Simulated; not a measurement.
# S2O8Mn3CrF6, r2SCAN: a self-consistent calculation at fixed positions

Program: an electronic-structure code (development build), plane waves with its own PAW datasets. The cell is a stack of two films. It was generated, and needn't be a real material.

## Input

Lengths are in Å, energies in eV and positions fractional. Keys for the starting density, mixing and convergence are left out.

```yaml
crystal:
  lattice:
    - [4.999605, 0.058414, 0.066119]
    - [-2.202631, 4.53971, -0.099699]
    - [0.157145, -0.182077, 12.186297]
  atoms:
    - { symbol: S, position: [0.883914, 0.3867, 0.228139] }
    - { symbol: S, position: [0.219525, 0.092137, 0.496986] }
    - { symbol: O, position: [0.800858, 0.507911, 0.338443] }
    - { symbol: O, position: [0.343043, 0.02194, 0.064133] }
    - { symbol: O, position: [0.337864, 0.023007, 0.397421] }
    - { symbol: O, position: [0.828793, 0.540726, 0.106786] }
    - { symbol: Mn, position: [0.569123, 0.737256, 0.360387], spin: 4.5 }
    - { symbol: Mn, position: [0.590688, 0.763148, 0.080097], spin: 4.5 }
    - { symbol: O, position: [0.297603, 0.533006, 0.234772] }
    - { symbol: O, position: [0.885134, 0.9617, 0.510944] }
    - { symbol: O, position: [0.353602, 0.443601, 0.48366] }
    - { symbol: O, position: [0.782064, 0.020856, 0.230485] }
    - { symbol: Cr, position: [0.996522, 0.309097, 0.810022], spin: 3.0 }
    - { symbol: F, position: [0.766856, 0.993883, 0.89846] }
    - { symbol: F, position: [0.206435, 0.124281, 0.765349] }
    - { symbol: F, position: [0.71417, 0.189817, 0.69843] }
    - { symbol: F, position: [0.23637, 0.603447, 0.729267] }
    - { symbol: F, position: [0.829644, 0.542829, 0.863593] }
    - { symbol: F, position: [0.266582, 0.460101, 0.963313] }
    - { symbol: Mn, position: [0.390736, 0.012223, 0.638564], spin: 4.5 }
kpoints:
  mp_grid: { grid: [4, 4, 2], shift: [0.5, 0.5, 0.0] }
magnetization:
  spin_polarized: true
scf:
  occupations: { method: fermi_dirac }
hamiltonian:
  pseudopotentials: { kind: paw }
  xc: r2scan
basis:
  ecutwfc: 500
```

## Result

- Free energy: -26305.3314 eV per cell, -1315.2666 eV per atom (its zero depends on the PAW datasets)
- Energy extrapolated to zero smearing: -26305.2551 eV per cell
- Valence electrons: 161
- k-points at the start of the run: 16
- Spin: collinear
- Total spin moment of the cell: about 15.0 μB

Electrons near each atom are the smooth valence density's integral over a sphere (radii in Å: S 1.32, O 0.95, Mn 1.40, Cr 1.40, F 0.96). The spheres may overlap, only waves up to 11 Å⁻¹ are summed, and the values aren't ionic charges. The spin moments are the program's own, from other spheres that don't overlap.

| Atom | Electrons | Spin moment, μB |
|---|---|---|
| S 1 | 6.63 | 0.06 |
| S 2 | 8.62 | 0.00 |
| O 3 | 5.80 | 0.02 |
| O 4 | 5.21 | -1.25 |
| O 5 | 6.01 | 0.03 |
| O 6 | 5.57 | 0.04 |
| Mn 7 | 14.28 | 3.82 |
| Mn 8 | 13.82 | 3.81 |
| O 9 | 5.59 | 0.07 |
| O 10 | 5.85 | 0.04 |
| O 11 | 5.79 | 0.03 |
| O 12 | 5.69 | 0.04 |
| Cr 13 | 14.94 | 1.84 |
| F 14 | 6.70 | -0.01 |
| F 15 | 6.83 | 0.06 |
| F 16 | 6.92 | 0.10 |
| F 17 | 6.78 | 0.04 |
| F 18 | 6.70 | -0.01 |
| F 19 | 6.65 | -0.04 |
| Mn 20 | 15.34 | 3.28 |

Long-wave Fourier components of the smooth valence density, as its integral over the cell times exp(-iG·r), in electrons:

| h k l | d, Å | Re | Im |
|---|---|---|---|
| 0 0 1 | 12.179 | 0.42 | 4.65 |
| 0 0 2 | 6.089 | -13.0 | 6.63 |
| 0 1 0 | 4.564 | 4.64 | 2.32 |
| 1 0 0 | 4.523 | -13.7 | 2.06 |
| 0 1 -1 | 4.317 | -44.6 | -7.56 |
| 1 0 1 | 4.255 | 26.8 | 31.5 |
| 1 -1 0 | 4.239 | -2.61 | 24.4 |
| 0 1 1 | 4.231 | 11.9 | 14.4 |
| 1 0 -1 | 4.226 | -6.60 | -4.53 |
| 0 0 3 | 4.060 | 3.03 | -20.2 |
| 1 -1 1 | 4.052 | 3.08 | -2.04 |
| 1 -1 -1 | 3.957 | -7.69 | 29.0 |
| 0 1 -2 | 3.707 | 5.83 | 30.3 |
| 1 0 2 | 3.649 | -22.6 | 9.59 |

This state isn't known to be the ground state.
